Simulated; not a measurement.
# Te2SbAg, PBEsol: a self-consistent calculation at fixed positions

Program: an electronic-structure code (development build), plane waves with its own PAW datasets. The cell matches entry 4111783 of the Crystallography Open Database, at 1.031 times its volume per atom.

## Input

Lengths are in Å, energies in eV and positions fractional. Keys for the starting density, mixing and convergence are left out.

```yaml
crystal:
  lattice:
    - [4.334278, 0.0, 0.0]
    - [0.0, 4.334278, 0.0]
    - [0.0, 0.0, 6.129601]
  atoms:
    - { symbol: Te, position: [0.0, 0.0, 0.0] }
    - { symbol: Te, position: [0.5, 0.5, 0.5] }
    - { symbol: Sb, position: [0.0, 0.0, 0.5] }
    - { symbol: Ag, position: [0.5, 0.5, 0.0] }
kpoints:
  mp_grid: { grid: [4, 4, 3], shift: [0.0, 0.0, 0.5] }
magnetization:
  spin_polarized: false
scf:
  occupations: { method: gaussian, width: 0.1701 }
  lower_state_search: "off"
hamiltonian:
  pseudopotentials: { kind: paw }
  xc: pbesol
basis:
  ecutwfc: 420
```

## Result

- Free energy: -27733.3667 eV per cell, -6933.3417 eV per atom (its zero depends on the PAW datasets)
- Energy extrapolated to zero smearing: -27733.3492 eV per cell
- Valence electrons: 66
- k-points at the start of the run: 12
- Spin: not polarised

Electrons near each atom are the smooth valence density's integral over a sphere (radii in Å: Te 1.40, Sb 1.40, Ag 1.40). The spheres may overlap, only waves up to 11 Å⁻¹ are summed, and the values aren't ionic charges.

| Atom | Electrons |
|---|---|
| Te 1 | 14.02 |
| Te 2 | 14.02 |
| Sb 3 | 12.95 |
| Ag 4 | 17.89 |

Long-wave Fourier components of the smooth valence density, as the integral over the cell of the density times exp(-iG·r), in electrons:

| h k l | d, Å | Re | Im |
|---|---|---|---|
| 0 0 1 | 6.130 | 4.27 | 0.00 |
| 0 1 0 | 4.334 | -4.16 | 0.00 |
| 1 0 0 | 4.334 | -4.16 | 0.00 |
| 0 1 1 | 3.539 | -2.66 | 0.00 |
| 0 1 -1 | 3.539 | -2.66 | 0.00 |
| 1 0 1 | 3.539 | -2.66 | 0.00 |
| 1 0 -1 | 3.539 | -2.66 | 0.00 |
| 0 0 2 | 3.065 | 40.7 | 0.00 |
| 1 1 0 | 3.065 | 40.8 | 0.00 |
| 1 -1 0 | 3.065 | 40.8 | 0.00 |
| 1 1 1 | 2.741 | 3.58 | 0.00 |
| 1 1 -1 | 2.741 | 3.58 | 0.00 |
| 1 -1 1 | 2.741 | 3.58 | 0.00 |
| 1 -1 -1 | 2.741 | 3.58 | 0.00 |

This state isn't known to be the ground state.
